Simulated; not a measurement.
# LiNd, r2SCAN: a self-consistent calculation at fixed positions

Program: an electronic-structure code (development build), plane waves with its own PAW datasets. The cell is a known structure type with other elements put in, then strained and with its atoms displaced. It was generated, and needn't be a real material.

## Input

Lengths are in Å, energies in eV and positions fractional. Keys for the starting density, mixing and convergence are left out.

```yaml
crystal:
  lattice:
    - [0.015071, 2.730184, 2.740138]
    - [2.726412, 0.00747, 2.747739]
    - [2.718404, 2.729776, 0.015478]
  atoms:
    - { symbol: Li, position: [0.978663, 0.042322, 0.989315] }
    - { symbol: Nd, position: [0.477628, 0.526619, 0.498265] }
kpoints:
  mp_grid: { grid: [6, 6, 6], shift: [0.5, 0.5, 0.5] }
magnetization:
  spin_polarized: false
scf:
  occupations: { method: fermi_dirac }
  lower_state_search: standard
hamiltonian:
  pseudopotentials: { kind: paw }
  xc: r2scan
basis:
  ecutwfc: 500
```

## Result

- Free energy: -7545.5840 eV per cell, -3772.7920 eV per atom (its zero depends on the PAW datasets)
- Energy extrapolated to zero smearing: -7545.4249 eV per cell
- Valence electrons: 17
- k-points at the start of the run: 108
- Spin: not polarised

Electrons near each atom are the smooth valence density's integral over a sphere (radii in Å: Li 1.40, Nd 1.40). The spheres may overlap, only waves up to 11 Å⁻¹ are summed, and the values aren't ionic charges.

| Atom | Electrons |
|---|---|
| Li 1 | 3.12 |
| Nd 2 | 11.68 |

Long-wave Fourier components of the smooth valence density, as its integral over the cell times exp(-iG·r), in electrons:

| h k l | d, Å | Re | Im |
|---|---|---|---|
| 1 1 1 | 3.162 | -5.06 | -0.01 |
| 0 1 0 | 3.151 | -5.02 | 0.67 |
| 1 0 0 | 3.139 | -4.97 | -0.71 |
| 0 0 1 | 3.138 | -5.02 | 0.05 |
| 1 1 0 | 2.736 | 7.37 | -0.37 |
| 1 0 1 | 2.726 | 7.26 | 1.19 |
| 0 1 1 | 2.715 | 7.21 | -1.20 |
| 1 2 1 | 1.935 | 4.25 | -0.99 |
| 2 1 1 | 1.934 | 4.34 | 0.47 |
| 0 1 -1 | 1.929 | 4.22 | -0.98 |
| 1 1 2 | 1.926 | 4.35 | -0.01 |
| 1 -1 0 | 1.921 | 4.06 | 1.42 |
| 1 0 -1 | 1.919 | 4.28 | 0.47 |
| 2 2 1 | 1.654 | -0.38 | -0.19 |

This state isn't known to be the ground state.
